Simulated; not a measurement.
# Ba7F16, r2SCAN: a self-consistent calculation at fixed positions

Program: an electronic-structure code (development build), plane waves with its own PAW datasets. The cell is a crystal's, with a point defect. It was generated, and needn't be a real material.

## Input

Lengths are in Å, energies in eV and positions fractional. Keys for the starting density, mixing and convergence are left out.

```yaml
crystal:
  lattice:
    - [0.0, 6.22179158, 6.22179158]
    - [6.22179158, 0.0, 6.22179158]
    - [6.22179158, 6.22179158, 0.0]
  atoms:
    - { symbol: Ba, position: [0.0, 0.0, 0.5] }
    - { symbol: Ba, position: [0.0, 0.5, 0.0] }
    - { symbol: Ba, position: [0.0, 0.5, 0.5] }
    - { symbol: Ba, position: [0.5, 0.0, 0.0] }
    - { symbol: Ba, position: [0.5, 0.0, 0.5] }
    - { symbol: Ba, position: [0.5, 0.5, 0.0] }
    - { symbol: Ba, position: [0.5, 0.5, 0.5] }
    - { symbol: F, position: [0.130060914, 0.130060914, 0.130060914], spin: 0.125 }
    - { symbol: F, position: [0.130060914, 0.130060914, 0.609817258], spin: 0.125 }
    - { symbol: F, position: [0.130060914, 0.609817258, 0.130060914], spin: 0.125 }
    - { symbol: F, position: [0.125, 0.625, 0.625] }
    - { symbol: F, position: [0.609817258, 0.130060914, 0.130060914], spin: 0.125 }
    - { symbol: F, position: [0.625, 0.125, 0.625] }
    - { symbol: F, position: [0.625, 0.625, 0.125] }
    - { symbol: F, position: [0.625, 0.625, 0.625] }
    - { symbol: F, position: [0.375, 0.375, 0.375] }
    - { symbol: F, position: [0.375, 0.375, 0.875] }
    - { symbol: F, position: [0.375, 0.875, 0.375] }
    - { symbol: F, position: [0.390182742, 0.869939086, 0.869939086], spin: 0.125 }
    - { symbol: F, position: [0.875, 0.375, 0.375] }
    - { symbol: F, position: [0.869939086, 0.390182742, 0.869939086], spin: 0.125 }
    - { symbol: F, position: [0.869939086, 0.869939086, 0.390182742], spin: 0.125 }
    - { symbol: F, position: [0.869939086, 0.869939086, 0.869939086], spin: 0.125 }
kpoints:
  mp_grid: { grid: [3, 3, 3], shift: [0.0, 0.0, 0.0] }
magnetization:
  spin_polarized: true
scf:
  occupations: { method: fermi_dirac }
hamiltonian:
  pseudopotentials: { kind: paw }
  xc: r2scan
basis:
  ecutwfc: 500
total_charge: -1
```

## Result

- Free energy: -54745.0020 eV per cell, -2380.2175 eV per atom (its zero depends on the PAW datasets)
- Energy extrapolated to zero smearing: -54744.8179 eV per cell
- Valence electrons: 183
- k-points at the start of the run: 4
- Spin: collinear
- Total spin moment of the cell: about 0.7 μB

Electrons near each atom are the smooth valence density's integral over a sphere (radii in Å: Ba 1.40, F 0.96). The spheres may overlap, only waves up to 11 Å⁻¹ are summed, and the values aren't ionic charges. The spin moments are the program's own, from other spheres that don't overlap.

| Atom | Electrons | Spin moment, μB |
|---|---|---|
| Ba 1 | 7.36 | 0.00 |
| Ba 2 | 7.36 | 0.00 |
| Ba 3 | 7.36 | 0.00 |
| Ba 4 | 7.36 | 0.00 |
| Ba 5 | 7.36 | 0.00 |
| Ba 6 | 7.36 | 0.00 |
| Ba 7 | 7.35 | 0.00 |
| F 8 | 6.68 | 0.08 |
| F 9 | 6.68 | 0.08 |
| F 10 | 6.68 | 0.08 |
| F 11 | 6.73 | 0.00 |
| F 12 | 6.68 | 0.08 |
| F 13 | 6.73 | 0.00 |
| F 14 | 6.73 | 0.00 |
| F 15 | 6.73 | 0.00 |
| F 16 | 6.73 | 0.00 |
| F 17 | 6.73 | 0.00 |
| F 18 | 6.73 | 0.00 |
| F 19 | 6.68 | 0.08 |
| F 20 | 6.73 | 0.00 |
| F 21 | 6.68 | 0.08 |
| F 22 | 6.68 | 0.08 |
| F 23 | 6.68 | 0.08 |

Long-wave Fourier components of the smooth valence density, as its integral over the cell times exp(-iG·r), in electrons:

| h k l | d, Å | Re | Im |
|---|---|---|---|
| 0 1 0 | 7.184 | -9.54 | 0.00 |
| 1 0 0 | 7.184 | -9.54 | 0.00 |
| 1 1 1 | 7.184 | -9.54 | 0.00 |
| 0 0 1 | 7.184 | -9.54 | 0.00 |
| 0 1 1 | 6.222 | -10.7 | 0.00 |
| 1 0 1 | 6.222 | -10.7 | 0.00 |
| 1 1 0 | 6.222 | -10.7 | 0.00 |
| 1 2 1 | 4.399 | -5.43 | 0.00 |
| 2 1 1 | 4.399 | -5.43 | 0.00 |
| 0 1 -1 | 4.399 | -5.43 | 0.00 |
| 1 0 -1 | 4.399 | -5.43 | 0.00 |
| 1 1 2 | 4.399 | -5.43 | 0.00 |
| 1 -1 0 | 4.399 | -5.43 | 0.00 |
| 0 1 2 | 3.752 | -5.11 | 0.00 |

This state isn't known to be the ground state.
